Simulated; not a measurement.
# H8Al8Sr4, PBE: a self-consistent calculation at fixed positions

Program: an electronic-structure code (development build), plane waves with its own PAW datasets. The cell is disordered. It was generated, and needn't be a real material.

## Input

Lengths are in Å, energies in eV and positions fractional. Keys for the starting density, mixing and convergence are left out.

```yaml
crystal:
  lattice:
    - [7.098295, -1.353392, 0.737644]
    - [-0.182962, 6.374027, -0.125796]
    - [0.066202, -0.602202, 7.57993]
  atoms:
    - { symbol: H, position: [0.21407, 0.720847, 0.700801] }
    - { symbol: H, position: [0.432869, 0.797496, 0.699735] }
    - { symbol: H, position: [0.463093, 0.633978, 0.953219] }
    - { symbol: H, position: [0.55695, 0.585763, 0.744378] }
    - { symbol: H, position: [0.901001, 0.890193, 0.216187] }
    - { symbol: H, position: [0.508674, 0.826717, 0.521519] }
    - { symbol: H, position: [0.968882, 0.622915, 0.304272] }
    - { symbol: H, position: [0.173633, 0.002585, 0.162877] }
    - { symbol: Al, position: [0.12859, 0.840061, 0.463851] }
    - { symbol: Al, position: [0.921283, 0.149121, 0.076988] }
    - { symbol: Al, position: [0.680659, 0.691683, 0.341717] }
    - { symbol: Al, position: [0.303772, 0.608979, 0.189916] }
    - { symbol: Al, position: [0.454902, 0.099091, 0.447162] }
    - { symbol: Al, position: [0.57564, 0.932804, 0.136953] }
    - { symbol: Al, position: [0.776868, 0.333682, 0.360519] }
    - { symbol: Al, position: [0.635481, 0.2866, 0.989853] }
    - { symbol: Sr, position: [0.781884, 0.94603, 0.709345] }
    - { symbol: Sr, position: [0.144234, 0.370649, 0.519646] }
    - { symbol: Sr, position: [0.278847, 0.097954, 0.837904] }
    - { symbol: Sr, position: [0.983419, 0.622359, 0.968902] }
kpoints:
  mp_grid: { grid: [3, 3, 3], shift: [0.5, 0.5, 0.5] }
magnetization:
  spin_polarized: false
scf:
  occupations: { method: fermi_dirac }
  lower_state_search: "off"
hamiltonian:
  pseudopotentials: { kind: paw }
  xc: pbe
basis:
  ecutwfc: 420
```

## Result

- Free energy: -18595.7706 eV per cell, -929.7885 eV per atom (its zero depends on the PAW datasets)
- Energy extrapolated to zero smearing: -18595.6533 eV per cell
- Valence electrons: 72
- k-points at the start of the run: 14
- Spin: not polarised

Electrons near each atom are the smooth valence density's integral over a sphere (radii in Å: H 0.66, Al 1.40, Sr 1.40). The spheres may overlap, only waves up to 11 Å⁻¹ are summed, and the values aren't ionic charges.

| Atom | Electrons |
|---|---|
| H 1 | 0.62 |
| H 2 | 0.55 |
| H 3 | 0.53 |
| H 4 | 0.53 |
| H 5 | 0.60 |
| H 6 | 0.61 |
| H 7 | 0.61 |
| H 8 | 0.55 |
| Al 9 | 2.00 |
| Al 10 | 2.16 |
| Al 11 | 2.04 |
| Al 12 | 1.99 |
| Al 13 | 2.11 |
| Al 14 | 2.21 |
| Al 15 | 2.12 |
| Al 16 | 2.04 |
| Sr 17 | 8.14 |
| Sr 18 | 8.13 |
| Sr 19 | 8.16 |
| Sr 20 | 8.13 |

Long-wave Fourier components of the smooth valence density, as its integral over the cell times exp(-iG·r), in electrons:

| h k l | d, Å | Re | Im |
|---|---|---|---|
| 0 0 1 | 7.524 | 1.53 | 8.79 |
| 1 0 0 | 7.052 | 8.86 | -3.21 |
| 0 1 0 | 6.210 | 5.06 | 1.84 |
| 1 0 1 | 5.441 | 3.87 | 2.65 |
| 1 -1 0 | 5.226 | -0.47 | 1.85 |
| 0 1 -1 | 4.974 | 0.11 | -4.39 |
| 1 0 -1 | 4.893 | -0.49 | 2.17 |
| 0 1 1 | 4.623 | 1.40 | 11.9 |
| 1 -1 1 | 4.608 | -3.83 | -7.34 |
| 1 1 0 | 4.246 | -12.8 | 4.13 |
| 1 -1 -1 | 4.034 | -2.00 | -16.4 |
| 0 0 2 | 3.762 | 2.92 | 2.37 |
| 1 1 1 | 3.718 | -0.03 | -4.42 |
| 1 1 -1 | 3.677 | 3.16 | 4.45 |

This state isn't known to be the ground state.
